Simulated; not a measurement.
# Sn2O2Cl2, PBE: a self-consistent calculation at fixed positions

Program: an electronic-structure code (development build), plane waves with its own PAW datasets. The cell is a known structure type with other elements put in, then strained and with its atoms displaced. It was generated, and needn't be a real material.

## Input

Lengths are in Å, energies in eV and positions fractional. Keys for the starting density, mixing and convergence are left out.

```yaml
crystal:
  lattice:
    - [4.063318, 0.024153, 0.018571]
    - [0.024086, 4.032989, -0.015743]
    - [0.039348, -0.033448, 8.347779]
  atoms:
    - { symbol: Sn, position: [0.999144, 0.524694, 0.061333] }
    - { symbol: Sn, position: [0.513372, 0.021601, 0.941564] }
    - { symbol: O, position: [0.985349, 0.025343, 0.95474] }
    - { symbol: O, position: [0.493886, 0.518844, 0.054191] }
    - { symbol: Cl, position: [0.012763, 0.98174, 0.296104] }
    - { symbol: Cl, position: [0.501975, 0.512769, 0.691141] }
kpoints:
  mp_grid: { grid: [5, 5, 2], shift: [0.0, 0.5, 0.0] }
magnetization:
  spin_polarized: false
scf:
  occupations: { method: fermi_dirac }
  lower_state_search: "off"
hamiltonian:
  pseudopotentials: { kind: paw }
  xc: pbe
basis:
  ecutwfc: 420
```

## Result

- Free energy: -15340.8432 eV per cell, -2556.8072 eV per atom (its zero depends on the PAW datasets)
- Energy extrapolated to zero smearing: -15340.8168 eV per cell
- Valence electrons: 54
- k-points at the start of the run: 26
- Spin: not polarised

Electrons near each atom are the smooth valence density's integral over a sphere (radii in Å: Sn 1.40, O 0.95, Cl 1.28). The spheres may overlap, only waves up to 11 Å⁻¹ are summed, and the values aren't ionic charges.

| Atom | Electrons |
|---|---|
| Sn 1 | 12.49 |
| Sn 2 | 12.52 |
| O 3 | 5.80 |
| O 4 | 5.77 |
| Cl 5 | 6.14 |
| Cl 6 | 6.11 |

Long-wave Fourier components of the smooth valence density, as its integral over the cell times exp(-iG·r), in electrons:

| h k l | d, Å | Re | Im |
|---|---|---|---|
| 0 0 1 | 8.347 | 30.3 | -0.67 |
| 0 0 2 | 4.174 | 15.3 | -1.38 |
| 1 0 0 | 4.063 | -0.02 | 0.82 |
| 0 1 0 | 4.033 | -0.01 | 0.94 |
| 1 0 1 | 3.667 | -0.47 | -11.0 |
| 0 1 -1 | 3.643 | -1.08 | -1.70 |
| 1 0 -1 | 3.640 | 1.19 | 13.1 |
| 0 1 1 | 3.620 | 2.05 | 1.08 |
| 1 0 2 | 2.925 | -0.78 | -0.83 |
| 0 1 -2 | 2.912 | -2.07 | -20.4 |
| 1 0 -2 | 2.898 | 0.35 | 2.71 |
| 0 1 2 | 2.889 | 2.38 | 18.9 |
| 1 1 0 | 2.880 | -0.02 | 2.02 |
| 1 -1 0 | 2.845 | -0.44 | -0.31 |

This state isn't known to be the ground state.
